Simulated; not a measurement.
# Tb2B4O8Cl2, PBE: a self-consistent calculation at fixed positions

Program: an electronic-structure code (development build), plane waves with its own PAW datasets. The cell is a known structure type with other elements put in, then strained and with its atoms displaced. It was generated, and needn't be a real material.

## Input

Lengths are in Å, energies in eV and positions fractional. Keys for the starting density, mixing and convergence are left out.

```yaml
crystal:
  lattice:
    - [4.075522, -0.070814, 0.036994]
    - [1.853715, 5.959294, 0.097287]
    - [0.160347, 1.182209, 7.805905]
  atoms:
    - { symbol: Tb, position: [0.21175, 0.031751, 0.230817] }
    - { symbol: Tb, position: [0.782533, 0.962586, 0.772159] }
    - { symbol: B, position: [0.446794, 0.432164, 0.198823] }
    - { symbol: B, position: [0.558592, 0.566046, 0.808973] }
    - { symbol: O, position: [0.839457, 0.843915, 0.081525] }
    - { symbol: O, position: [0.166233, 0.151397, 0.925881] }
    - { symbol: O, position: [0.621212, 0.244464, 0.214911] }
    - { symbol: O, position: [0.367762, 0.76326, 0.790898] }
    - { symbol: O, position: [0.526581, 0.625407, 0.179074] }
    - { symbol: O, position: [0.472206, 0.369378, 0.822695] }
    - { symbol: B, position: [0.839912, 0.653195, 0.152525] }
    - { symbol: B, position: [0.15502, 0.353055, 0.854002] }
    - { symbol: O, position: [0.089128, 0.465199, 0.177845] }
    - { symbol: O, position: [0.909313, 0.529974, 0.825802] }
    - { symbol: Cl, position: [0.855127, 0.788999, 0.452791] }
    - { symbol: Cl, position: [0.146947, 0.203503, 0.542326] }
kpoints:
  mp_grid: { grid: [5, 3, 3], shift: [0.5, 0.0, 0.5] }
magnetization:
  spin_polarized: false
scf:
  occupations: { method: fermi_dirac }
  lower_state_search: "off"
hamiltonian:
  pseudopotentials: { kind: paw }
  xc: pbe
basis:
  ecutwfc: 420
```

## Result

- Free energy: -27216.9620 eV per cell, -1701.0601 eV per atom (its zero depends on the PAW datasets)
- Energy extrapolated to zero smearing: -27216.1499 eV per cell
- Valence electrons: 112
- k-points at the start of the run: 23
- Spin: not polarised

Electrons near each atom are the smooth valence density's integral over a sphere (radii in Å: Tb 1.40, B 1.15, O 0.95, Cl 1.28). The spheres may overlap, only waves up to 11 Å⁻¹ are summed, and the values aren't ionic charges.

| Atom | Electrons |
|---|---|
| Tb 1 | 16.67 |
| Tb 2 | 16.67 |
| B 3 | 6.48 |
| B 4 | 6.02 |
| O 5 | 6.01 |
| O 6 | 5.95 |
| O 7 | 6.08 |
| O 8 | 6.00 |
| O 9 | 6.17 |
| O 10 | 6.13 |
| B 11 | 6.55 |
| B 12 | 6.54 |
| O 13 | 6.11 |
| O 14 | 6.18 |
| Cl 15 | 6.26 |
| Cl 16 | 6.25 |

Long-wave Fourier components of the smooth valence density, as its integral over the cell times exp(-iG·r), in electrons:

| h k l | d, Å | Re | Im |
|---|---|---|---|
| 0 0 1 | 7.787 | 20.2 | -0.74 |
| 0 1 0 | 5.910 | 16.2 | 0.43 |
| 0 1 1 | 5.129 | -7.90 | 0.40 |
| 0 1 -1 | 4.376 | 0.10 | -0.11 |
| 1 0 0 | 3.912 | 7.23 | -0.20 |
| 0 0 2 | 3.894 | -37.7 | 1.14 |
| 1 1 0 | 3.786 | -7.38 | -0.08 |
| 0 1 2 | 3.527 | -5.26 | -0.29 |
| 1 1 1 | 3.525 | -14.4 | -0.66 |
| 1 0 -1 | 3.525 | 12.4 | 0.45 |
| 1 0 1 | 3.467 | -16.0 | -0.41 |
| 1 1 -1 | 3.297 | 14.2 | 0.81 |
| 0 1 -2 | 3.032 | -8.56 | -0.64 |
| 0 2 0 | 2.955 | 11.3 | 1.11 |

This state isn't known to be the ground state.
